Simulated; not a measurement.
# Ca4Cd2As4, r2SCAN: a self-consistent calculation at fixed positions

Program: an electronic-structure code (development build), plane waves with its own PAW datasets. The cell is strained, with displaced atoms. It was generated, and needn't be a real material.

## Input

Lengths are in Å, energies in eV and positions fractional. Keys for the starting density, mixing and convergence are left out.

```yaml
crystal:
  lattice:
    - [4.363476, 0.022902, 0.030531]
    - [2.137948, -8.232327, 0.038016]
    - [-0.050516, 0.019687, -7.044136]
  atoms:
    - { symbol: Ca, position: [0.285627, 0.398188, 0.444412] }
    - { symbol: Ca, position: [0.712801, 0.593971, 0.938002] }
    - { symbol: Ca, position: [0.466759, 0.061161, 0.758427] }
    - { symbol: Ca, position: [0.518486, 0.93443, 0.278619] }
    - { symbol: Cd, position: [0.084915, 0.797899, 0.622174] }
    - { symbol: Cd, position: [0.908623, 0.201987, 0.119982] }
    - { symbol: As, position: [0.069233, 0.851594, 0.983313] }
    - { symbol: As, position: [0.93451, 0.134809, 0.479501] }
    - { symbol: As, position: [0.32223, 0.352105, 0.99472] }
    - { symbol: As, position: [0.68423, 0.640188, 0.499719] }
kpoints:
  mp_grid: { grid: [4, 3, 3], shift: [0.5, 0.0, 0.0] }
magnetization:
  spin_polarized: false
scf:
  occupations: { method: fermi_dirac }
  lower_state_search: "off"
hamiltonian:
  pseudopotentials: { kind: paw }
  xc: r2scan
basis:
  ecutwfc: 500
```

## Result

- Free energy: -43292.3285 eV per cell, -4329.2329 eV per atom (its zero depends on the PAW datasets)
- Energy extrapolated to zero smearing: -43292.3285 eV per cell
- Valence electrons: 140
- k-points at the start of the run: 18
- Spin: not polarised

Electrons near each atom are the smooth valence density's integral over a sphere (radii in Å: Ca 1.40, Cd 1.40, As 1.40). The spheres may overlap, only waves up to 11 Å⁻¹ are summed, and the values aren't ionic charges.

| Atom | Electrons |
|---|---|
| Ca 1 | 8.37 |
| Ca 2 | 8.38 |
| Ca 3 | 8.44 |
| Ca 4 | 8.44 |
| Cd 5 | 18.86 |
| Cd 6 | 18.84 |
| As 7 | 14.16 |
| As 8 | 14.21 |
| As 9 | 14.17 |
| As 10 | 14.18 |

Long-wave Fourier components of the smooth valence density, as its integral over the cell times exp(-iG·r), in electrons:

| h k l | d, Å | Re | Im |
|---|---|---|---|
| 0 1 0 | 8.243 | 13.4 | 0.23 |
| 0 0 1 | 7.043 | -0.98 | 0.74 |
| 0 1 -1 | 5.370 | 20.7 | -16.0 |
| 0 1 1 | 5.340 | -23.3 | -17.3 |
| 1 0 0 | 4.229 | 22.2 | -0.16 |
| 1 1 0 | 4.207 | 15.9 | 0.12 |
| 0 2 0 | 4.122 | -22.6 | -0.25 |
| 1 0 -1 | 3.646 | -9.69 | -6.95 |
| 1 1 -1 | 3.636 | 14.9 | 6.37 |
| 1 0 1 | 3.606 | 9.96 | -7.18 |
| 1 1 1 | 3.588 | -12.5 | 4.65 |
| 0 2 -1 | 3.566 | -1.78 | 19.1 |
| 0 2 1 | 3.549 | -4.33 | 19.4 |
| 0 0 2 | 3.522 | 42.7 | -12.2 |

This state isn't known to be the ground state.
